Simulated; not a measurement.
# Ag8S4, PBE: a self-consistent calculation at fixed positions

Program: an electronic-structure code (development build), plane waves with its own PAW datasets. The cell is disordered. It was generated, and needn't be a real material.

## Input

Lengths are in Å, energies in eV and positions fractional. Keys for the starting density, mixing and convergence are left out.

```yaml
crystal:
  lattice:
    - [7.46049, 1.000268, -0.134842]
    - [-0.763887, 5.126214, 1.230565]
    - [-1.536239, -0.45423, 5.68334]
  atoms:
    - { symbol: Ag, position: [0.133457, 0.164626, 0.170574] }
    - { symbol: Ag, position: [0.428147, 0.863322, 0.133663] }
    - { symbol: Ag, position: [0.14164, 0.597181, 0.704477] }
    - { symbol: Ag, position: [0.78219, 0.015145, 0.397734] }
    - { symbol: Ag, position: [0.41954, 0.914363, 0.596207] }
    - { symbol: Ag, position: [0.779972, 0.692155, 0.82964] }
    - { symbol: Ag, position: [0.388381, 0.439758, 0.475729] }
    - { symbol: Ag, position: [0.641085, 0.200342, 0.908708] }
    - { symbol: S, position: [0.900193, 0.272981, 0.72953] }
    - { symbol: S, position: [0.410888, 0.399768, 0.065326] }
    - { symbol: S, position: [0.701907, 0.513323, 0.353811] }
    - { symbol: S, position: [0.167498, 0.060433, 0.761644] }
kpoints:
  mp_grid: { grid: [3, 4, 3], shift: [0.0, 0.0, 0.5] }
magnetization:
  spin_polarized: false
scf:
  occupations: { method: fermi_dirac }
  lower_state_search: "off"
hamiltonian:
  pseudopotentials: { kind: paw }
  xc: pbe
basis:
  ecutwfc: 420
```

## Result

- Free energy: -64327.4175 eV per cell, -5360.6181 eV per atom (its zero depends on the PAW datasets)
- Energy extrapolated to zero smearing: -64327.3456 eV per cell
- Valence electrons: 176
- k-points at the start of the run: 19
- Spin: not polarised

Electrons near each atom are the smooth valence density's integral over a sphere (radii in Å: Ag 1.40, S 1.32). The spheres may overlap, only waves up to 11 Å⁻¹ are summed, and the values aren't ionic charges.

| Atom | Electrons |
|---|---|
| Ag 1 | 18.01 |
| Ag 2 | 18.16 |
| Ag 3 | 18.12 |
| Ag 4 | 18.03 |
| Ag 5 | 18.15 |
| Ag 6 | 17.97 |
| Ag 7 | 18.14 |
| Ag 8 | 18.17 |
| S 9 | 5.48 |
| S 10 | 5.37 |
| S 11 | 5.22 |
| S 12 | 5.38 |

Long-wave Fourier components of the smooth valence density, as its integral over the cell times exp(-iG·r), in electrons:

| h k l | d, Å | Re | Im |
|---|---|---|---|
| 1 0 0 | 7.211 | -25.3 | -5.41 |
| 0 0 1 | 5.558 | -5.97 | 13.3 |
| 0 1 0 | 5.231 | 15.4 | -0.16 |
| 1 0 -1 | 5.179 | 12.3 | 1.55 |
| 1 1 0 | 4.310 | -7.68 | 3.37 |
| 0 1 1 | 4.227 | -11.4 | -28.5 |
| 1 -1 0 | 4.162 | -8.31 | 16.5 |
| 1 -1 -1 | 3.990 | -22.4 | 6.81 |
| 1 0 1 | 3.895 | -4.31 | 16.4 |
| 2 0 0 | 3.605 | -16.9 | 7.41 |
| 2 0 -1 | 3.521 | -8.32 | -20.7 |
| 0 1 -1 | 3.495 | 22.0 | 12.2 |
| 1 1 -1 | 3.433 | 10.0 | -9.58 |
| 1 1 1 | 3.379 | -25.2 | -27.3 |

This state isn't known to be the ground state.
